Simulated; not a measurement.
# AuCs, a composed functional: a self-consistent calculation at fixed positions

Program: an electronic-structure code (development build), plane waves with its own PAW datasets. The cell matches entry 1510100 of the Crystallography Open Database, at 1.002 times its volume per atom.

## Input

Lengths are in Å, energies in eV and positions fractional. Keys for the starting density, mixing and convergence are left out.

```yaml
crystal:
  lattice:
    - [4.264409, 0.0, 0.0]
    - [0.0, 4.264409, 0.0]
    - [0.0, 0.0, 4.264409]
  atoms:
    - { symbol: Au, position: [0.0, 0.0, 0.0] }
    - { symbol: Cs, position: [0.5, 0.5, 0.5] }
kpoints:
  mp_grid: { grid: [3, 3, 3], shift: [0, 0, 0] }
magnetization:
  spin_polarized: false
scf:
  occupations: { method: gaussian, width: 0.2115 }
hamiltonian:
  pseudopotentials: { kind: paw }
  xc:
    exchange: pbe
    correlation: pbe
    exx: { coeff: 0.144, omega: 0.273 }
basis:
  ecutwfc: 420
```

## Result

The hybrid ran on the mesh above. Its free energy and density were then corrected to a 4×4×4 mesh, by adding the change that a PBE run showed between the two meshes.

- Free energy: -18825.1545 eV per cell, -9412.5773 eV per atom (its zero depends on the PAW datasets)
- Valence electrons: 28
- k-points at the start of the run: 4
- Spin: not polarised

Electrons near each atom are the smooth valence density's integral over a sphere (radii in Å: Au 1.40, Cs 1.40). The spheres may overlap, only waves up to 11 Å⁻¹ are summed, and the values aren't ionic charges.

| Atom | Electrons |
|---|---|
| Au 1 | 17.77 |
| Cs 2 | 6.69 |

Long-wave Fourier components of the smooth valence density, as its integral over the cell times exp(-iG·r), in electrons:

| h k l | d, Å | Re | Im |
|---|---|---|---|
| 0 0 1 | 4.264 | 9.95 | 0.00 |
| 0 1 0 | 4.264 | 9.95 | 0.00 |
| 1 0 0 | 4.264 | 9.95 | 0.00 |
| 0 1 1 | 3.015 | 14.9 | 0.00 |
| 0 1 -1 | 3.015 | 14.9 | 0.00 |
| 1 0 1 | 3.015 | 14.9 | 0.00 |
| 1 0 -1 | 3.015 | 14.9 | 0.00 |
| 1 1 0 | 3.015 | 14.9 | 0.00 |
| 1 -1 0 | 3.015 | 14.9 | 0.00 |
| 1 1 1 | 2.462 | 7.75 | 0.00 |
| 1 1 -1 | 2.462 | 7.75 | 0.00 |
| 1 -1 1 | 2.462 | 7.75 | 0.00 |
| 1 -1 -1 | 2.462 | 7.75 | 0.00 |
| 0 0 2 | 2.132 | 8.77 | 0.00 |

This state isn't known to be the ground state.
